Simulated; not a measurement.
# Pb2F2Cl2, r2SCAN: a self-consistent calculation at fixed positions

Program: an electronic-structure code (development build), plane waves with its own PAW datasets. The cell matches entry 1536802 of the Crystallography Open Database, at 0.985 times its volume per atom.

## Input

Lengths are in Å, energies in eV and positions fractional. Keys for the starting density, mixing and convergence are left out.

```yaml
crystal:
  lattice:
    - [4.085289, 0.0, 0.0]
    - [0.0, 4.085289, 0.0]
    - [0.0, 0.0, 7.189599]
  atoms:
    - { symbol: Pb, position: [0.25, 0.25, 0.2055] }
    - { symbol: Pb, position: [0.75, 0.75, 0.7945] }
    - { symbol: F, position: [0.75, 0.25, 0.0] }
    - { symbol: F, position: [0.25, 0.75, 0.0] }
    - { symbol: Cl, position: [0.25, 0.25, 0.6485] }
    - { symbol: Cl, position: [0.75, 0.75, 0.3515] }
kpoints:
  mp_grid: { grid: [5, 5, 3], shift: [0.0, 0.0, 0.0] }
magnetization:
  spin_polarized: false
scf:
  occupations: { method: gaussian, width: 0.274 }
  lower_state_search: "off"
hamiltonian:
  pseudopotentials: { kind: paw }
  xc: r2scan
basis:
  ecutwfc: 500
```

## Result

- Free energy: -27634.6573 eV per cell, -4605.7762 eV per atom (its zero depends on the PAW datasets)
- Energy extrapolated to zero smearing: -27634.6573 eV per cell
- Valence electrons: 56
- k-points at the start of the run: 12
- Spin: not polarised

Electrons near each atom are the smooth valence density's integral over a sphere (radii in Å: Pb 1.40, F 0.96, Cl 1.28). The spheres may overlap, only waves up to 11 Å⁻¹ are summed, and the values aren't ionic charges.

| Atom | Electrons |
|---|---|
| Pb 1 | 11.72 |
| Pb 2 | 11.72 |
| F 3 | 6.72 |
| F 4 | 6.72 |
| Cl 5 | 6.22 |
| Cl 6 | 6.22 |

Long-wave Fourier components of the smooth valence density, as its integral over the cell times exp(-iG·r), in electrons:

| h k l | d, Å | Re | Im |
|---|---|---|---|
| 0 0 1 | 7.190 | 12.7 | 0.00 |
| 0 0 2 | 3.595 | -5.41 | 0.00 |
| 0 1 1 | 3.552 | -9.59 | 0.00 |
| 0 1 -1 | 3.552 | 9.59 | 0.00 |
| 1 0 1 | 3.552 | -9.59 | 0.00 |
| 1 0 -1 | 3.552 | 9.59 | 0.00 |
| 1 1 0 | 2.889 | -10.2 | 0.00 |
| 1 -1 0 | 2.889 | 10.2 | 0.00 |
| 0 1 2 | 2.699 | -12.7 | 0.00 |
| 0 1 -2 | 2.699 | 12.7 | 0.00 |
| 1 0 2 | 2.699 | -12.7 | 0.00 |
| 1 0 -2 | 2.699 | 12.7 | 0.00 |
| 1 1 1 | 2.680 | 10.2 | 0.00 |
| 1 1 -1 | 2.680 | 10.2 | 0.00 |

This state isn't known to be the ground state.
